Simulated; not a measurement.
# Pt2Si2Y, RPBE: a self-consistent calculation at fixed positions

Program: an electronic-structure code (development build), plane waves with its own PAW datasets. The cell is a known structure type with other elements put in, at an estimated volume. It was generated, and needn't be a real material.

## Input

Lengths are in Å, energies in eV and positions fractional. Keys for the starting density, mixing and convergence are left out.

```yaml
crystal:
  lattice:
    - [0.0, 4.248865, 0.0]
    - [4.248865, 0.0, 0.0]
    - [2.124432, 2.124432, -4.908679]
  atoms:
    - { symbol: Pt, position: [0.75, 0.25, 0.5] }
    - { symbol: Pt, position: [0.25, 0.75, 0.5] }
    - { symbol: Si, position: [0.375, 0.375, 0.25] }
    - { symbol: Si, position: [0.625, 0.625, 0.75] }
    - { symbol: "Y", position: [0.0, 0.0, 0.0] }
kpoints:
  mp_grid: { grid: [5, 5, 4], shift: [0.5, 0.5, 0.5] }
magnetization:
  spin_polarized: false
scf:
  occupations: { method: fermi_dirac }
  lower_state_search: "off"
hamiltonian:
  pseudopotentials: { kind: paw }
  xc: rpbe
basis:
  ecutwfc: 420
```

## Result

- Free energy: -30211.8998 eV per cell, -6042.3800 eV per atom (its zero depends on the PAW datasets)
- Energy extrapolated to zero smearing: -30211.8552 eV per cell
- Valence electrons: 55
- k-points at the start of the run: 30
- Spin: not polarised

Electrons near each atom are the smooth valence density's integral over a sphere (radii in Å: Pt 1.40, Si 1.40, Y 1.40). The spheres may overlap, only waves up to 11 Å⁻¹ are summed, and the values aren't ionic charges.

| Atom | Electrons |
|---|---|
| Pt 1 | 17.22 |
| Pt 2 | 17.22 |
| Si 3 | 3.76 |
| Si 4 | 3.76 |
| Y 5 | 8.78 |

Long-wave Fourier components of the smooth valence density, as its integral over the cell times exp(-iG·r), in electrons:

| h k l | d, Å | Re | Im |
|---|---|---|---|
| 0 0 1 | 4.909 | -21.5 | 0.00 |
| 0 1 0 | 3.899 | 4.07 | 0.00 |
| 1 0 0 | 3.899 | 4.07 | 0.00 |
| 0 1 1 | 3.899 | 4.07 | 0.00 |
| 1 0 1 | 3.899 | 4.07 | 0.00 |
| 1 -1 0 | 3.004 | -14.5 | 0.00 |
| 1 1 1 | 3.004 | -14.5 | 0.00 |
| 0 1 -1 | 2.593 | 5.17 | 0.00 |
| 1 0 -1 | 2.593 | 5.17 | 0.00 |
| 0 1 2 | 2.593 | 5.16 | 0.00 |
| 1 0 2 | 2.593 | 5.16 | 0.00 |
| 1 1 0 | 2.562 | 22.6 | 0.00 |
| 1 -1 1 | 2.562 | 22.6 | 0.00 |
| 1 -1 -1 | 2.562 | 22.6 | 0.00 |

This state isn't known to be the ground state.
